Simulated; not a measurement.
# CaSnB2O5, r2SCAN: a self-consistent calculation at fixed positions

Program: an electronic-structure code (development build), plane waves with its own PAW datasets. The cell is a crystal's, with a point defect. It was generated, and needn't be a real material.

## Input

Lengths are in Å, energies in eV and positions fractional. Keys for the starting density, mixing and convergence are left out.

```yaml
crystal:
  lattice:
    - [2.341058, 4.024528, 0.031078]
    - [-2.4242, 4.07253, 0.046679]
    - [-2.413698, 1.42304, 5.281403]
  atoms:
    - { symbol: Ca, position: [0.990276, 0.9934, 0.997397] }
    - { symbol: Sn, position: [0.522077, 0.018792, 0.488776] }
    - { symbol: B, position: [0.224853, 0.518618, 0.727032] }
    - { symbol: B, position: [0.744984, 0.492514, 0.277725] }
    - { symbol: O, position: [0.495746, 0.2526, 0.689815] }
    - { symbol: O, position: [0.24459, 0.781481, 0.707091] }
    - { symbol: O, position: [0.455651, 0.833093, 0.26481] }
    - { symbol: O, position: [0.710932, 0.238023, 0.252235] }
    - { symbol: O, position: [0.076586, 0.454747, 0.285649] }
kpoints:
  mp_grid: { grid: [5, 5, 4], shift: [0.0, 0.5, 0.0] }
magnetization:
  spin_polarized: false
scf:
  occupations: { method: fermi_dirac }
  lower_state_search: "off"
hamiltonian:
  pseudopotentials: { kind: paw }
  xc: r2scan
total_charge: -2
basis:
  ecutwfc: 500
```

## Result

- Free energy: -10998.4986 eV per cell, -1222.0554 eV per atom (its zero depends on the PAW datasets)
- Energy extrapolated to zero smearing: -10998.4720 eV per cell
- Valence electrons: 62
- k-points at the start of the run: 51
- Spin: not polarised

Electrons near each atom are the smooth valence density's integral over a sphere (radii in Å: Ca 1.40, Sn 1.40, B 1.15, O 0.95). The spheres may overlap, only waves up to 11 Å⁻¹ are summed, and the values aren't ionic charges.

| Atom | Electrons |
|---|---|
| Ca 1 | 8.79 |
| Sn 2 | 13.49 |
| B 3 | 5.09 |
| B 4 | 4.84 |
| O 5 | 6.06 |
| O 6 | 6.10 |
| O 7 | 5.95 |
| O 8 | 6.11 |
| O 9 | 6.00 |

Long-wave Fourier components of the smooth valence density, as its integral over the cell times exp(-iG·r), in electrons:

| h k l | d, Å | Re | Im |
|---|---|---|---|
| 0 0 1 | 5.260 | -9.32 | -6.28 |
| 0 1 1 | 4.022 | -4.36 | 3.77 |
| 1 0 0 | 3.945 | -9.05 | -2.34 |
| 1 1 0 | 3.903 | 0.59 | 5.16 |
| 0 1 0 | 3.645 | 11.4 | -2.72 |
| 1 1 1 | 3.629 | 6.10 | 3.17 |
| 1 0 -1 | 3.611 | 7.67 | 2.34 |
| 0 1 2 | 2.879 | 15.5 | -0.21 |
| 1 0 1 | 2.839 | 21.8 | -0.87 |
| 1 1 -1 | 2.799 | 19.8 | -7.92 |
| 0 0 2 | 2.630 | -8.20 | -1.12 |
| 1 1 2 | 2.512 | -1.60 | -2.85 |
| 0 1 -1 | 2.492 | 0.55 | -0.43 |
| 1 0 -2 | 2.489 | 3.79 | 0.96 |

This state isn't known to be the ground state.
